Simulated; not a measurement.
# DyPd3B, r2SCAN: a self-consistent calculation at fixed positions

Program: an electronic-structure code (development build), plane waves with its own PAW datasets. The cell is strained, with displaced atoms. It was generated, and needn't be a real material.

## Input

Lengths are in Å, energies in eV and positions fractional. Keys for the starting density, mixing and convergence are left out.

```yaml
crystal:
  lattice:
    - [4.072004, 0.061902, -0.017134]
    - [0.061902, 4.176784, -0.080045]
    - [-0.017134, -0.080045, 4.190314]
  atoms:
    - { symbol: Dy, position: [0.013108, 0.012866, 0.001278] }
    - { symbol: Pd, position: [0.995963, 0.497817, 0.493902] }
    - { symbol: Pd, position: [0.498982, 0.018516, 0.466372] }
    - { symbol: Pd, position: [0.486694, 0.486054, 0.965534] }
    - { symbol: B, position: [0.497158, 0.527933, 0.503021] }
kpoints:
  mp_grid: { grid: [5, 4, 4], shift: [0.0, 0.0, 0.5] }
magnetization:
  spin_polarized: true
scf:
  occupations: { method: fermi_dirac }
hamiltonian:
  pseudopotentials: { kind: paw }
  xc: r2scan
basis:
  ecutwfc: 500
```

## Result

- Free energy: -31734.4783 eV per cell, -6346.8957 eV per atom (its zero depends on the PAW datasets)
- Energy extrapolated to zero smearing: -31734.4098 eV per cell
- Valence electrons: 77
- k-points at the start of the run: 40
- Spin: collinear
- Total spin moment of the cell: about 4.8 μB

Electrons near each atom are the smooth valence density's integral over a sphere (radii in Å: Dy 1.40, Pd 1.40, B 1.15). The spheres may overlap, only waves up to 11 Å⁻¹ are summed, and the values aren't ionic charges. The spin moments are the program's own, from other spheres that don't overlap.

| Atom | Electrons | Spin moment, μB |
|---|---|---|
| Dy 1 | 17.94 | 4.72 |
| Pd 2 | 17.76 | 0.00 |
| Pd 3 | 17.72 | 0.00 |
| Pd 4 | 17.74 | 0.00 |
| B 5 | 3.49 | 0.00 |

Long-wave Fourier components of the smooth valence density, as its integral over the cell times exp(-iG·r), in electrons:

| h k l | d, Å | Re | Im |
|---|---|---|---|
| 0 0 1 | 4.188 | -1.00 | -0.55 |
| 0 1 0 | 4.173 | -1.04 | -3.98 |
| 1 0 0 | 4.071 | -0.97 | -2.20 |
| 0 1 -1 | 3.014 | 2.92 | 3.87 |
| 1 1 0 | 2.958 | 1.94 | 0.53 |
| 1 0 -1 | 2.930 | 2.03 | -1.52 |
| 1 0 1 | 2.908 | 2.40 | -2.78 |
| 0 1 1 | 2.901 | 2.66 | -5.30 |
| 1 -1 0 | 2.872 | 2.22 | -1.32 |
| 1 1 -1 | 2.454 | 38.0 | -5.01 |
| 1 -1 1 | 2.392 | 36.9 | 5.29 |
| 1 1 1 | 2.380 | 36.5 | 3.61 |
| 1 -1 -1 | 2.345 | 36.6 | -3.20 |
| 0 0 2 | 2.094 | 31.9 | 6.99 |

This state isn't known to be the ground state. An open f shell has many self-consistent states, and a run often ends in a higher one.
